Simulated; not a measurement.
# Ni2Na2F5Cl, r2SCAN: a self-consistent calculation at fixed positions

Program: an electronic-structure code (development build), plane waves with its own PAW datasets. The cell is a crystal's, with a point defect. It was generated, and needn't be a real material.

## Input

Lengths are in Å, energies in eV and positions fractional. Keys for the starting density, mixing and convergence are left out.

```yaml
crystal:
  lattice:
    - [3.166502, -0.01753, 0.012671]
    - [1.612338, -5.167566, 0.048483]
    - [-0.030926, 0.061995, -7.773112]
  atoms:
    - { symbol: Ni, position: [0.025927, 0.972845, 0.002808] }
    - { symbol: Ni, position: [0.003934, 0.978641, 0.502671] }
    - { symbol: Na, position: [0.247667, 0.494162, 0.745762] }
    - { symbol: Na, position: [0.771944, 0.482186, 0.25097] }
    - { symbol: F, position: [0.916988, 0.158917, 0.763709] }
    - { symbol: F, position: [0.08431, 0.859774, 0.2384] }
    - { symbol: F, position: [0.635107, 0.756469, 0.947415] }
    - { symbol: F, position: [0.374159, 0.250841, 0.443475] }
    - { symbol: Cl, position: [0.37442, 0.219718, 0.042288] }
    - { symbol: F, position: [0.640226, 0.771866, 0.545429] }
kpoints:
  mp_grid: { grid: [6, 4, 3], shift: [0.5, 0.5, 0.0] }
magnetization:
  spin_polarized: false
scf:
  occupations: { method: fermi_dirac }
  lower_state_search: "off"
hamiltonian:
  pseudopotentials: { kind: paw }
  xc: r2scan
basis:
  ecutwfc: 500
```

## Result

- Free energy: -19804.1796 eV per cell, -1980.4180 eV per atom (its zero depends on the PAW datasets)
- Energy extrapolated to zero smearing: -19804.0533 eV per cell
- Valence electrons: 96
- k-points at the start of the run: 36
- Spin: not polarised

Electrons near each atom are the smooth valence density's integral over a sphere (radii in Å: Ni 1.38, Na 1.40, F 0.96, Cl 1.28). The spheres may overlap, only waves up to 11 Å⁻¹ are summed, and the values aren't ionic charges.

| Atom | Electrons |
|---|---|
| Ni 1 | 18.39 |
| Ni 2 | 17.46 |
| Na 3 | 8.27 |
| Na 4 | 8.28 |
| F 5 | 6.72 |
| F 6 | 6.72 |
| F 7 | 6.75 |
| F 8 | 6.70 |
| Cl 9 | 6.61 |
| F 10 | 6.74 |

Long-wave Fourier components of the smooth valence density, as its integral over the cell times exp(-iG·r), in electrons:

| h k l | d, Å | Re | Im |
|---|---|---|---|
| 0 0 1 | 7.772 | 0.42 | 0.07 |
| 0 1 0 | 5.158 | 25.9 | 4.10 |
| 0 1 -1 | 4.330 | -1.21 | 2.12 |
| 0 1 1 | 4.266 | 3.46 | 1.03 |
| 0 0 2 | 3.886 | 21.6 | 0.93 |
| 0 1 -2 | 3.128 | 32.4 | 8.58 |
| 0 1 2 | 3.080 | 38.1 | 5.89 |
| 1 1 0 | 3.036 | 20.7 | 0.48 |
| 1 0 0 | 3.018 | 23.8 | -0.69 |
| 1 1 -1 | 2.840 | 7.29 | -2.82 |
| 1 1 1 | 2.817 | -2.84 | -4.92 |
| 1 0 -1 | 2.816 | -1.38 | 0.55 |
| 1 0 1 | 2.810 | 4.98 | -1.41 |
| 0 0 3 | 2.591 | -2.83 | 1.62 |

This state isn't known to be the ground state.
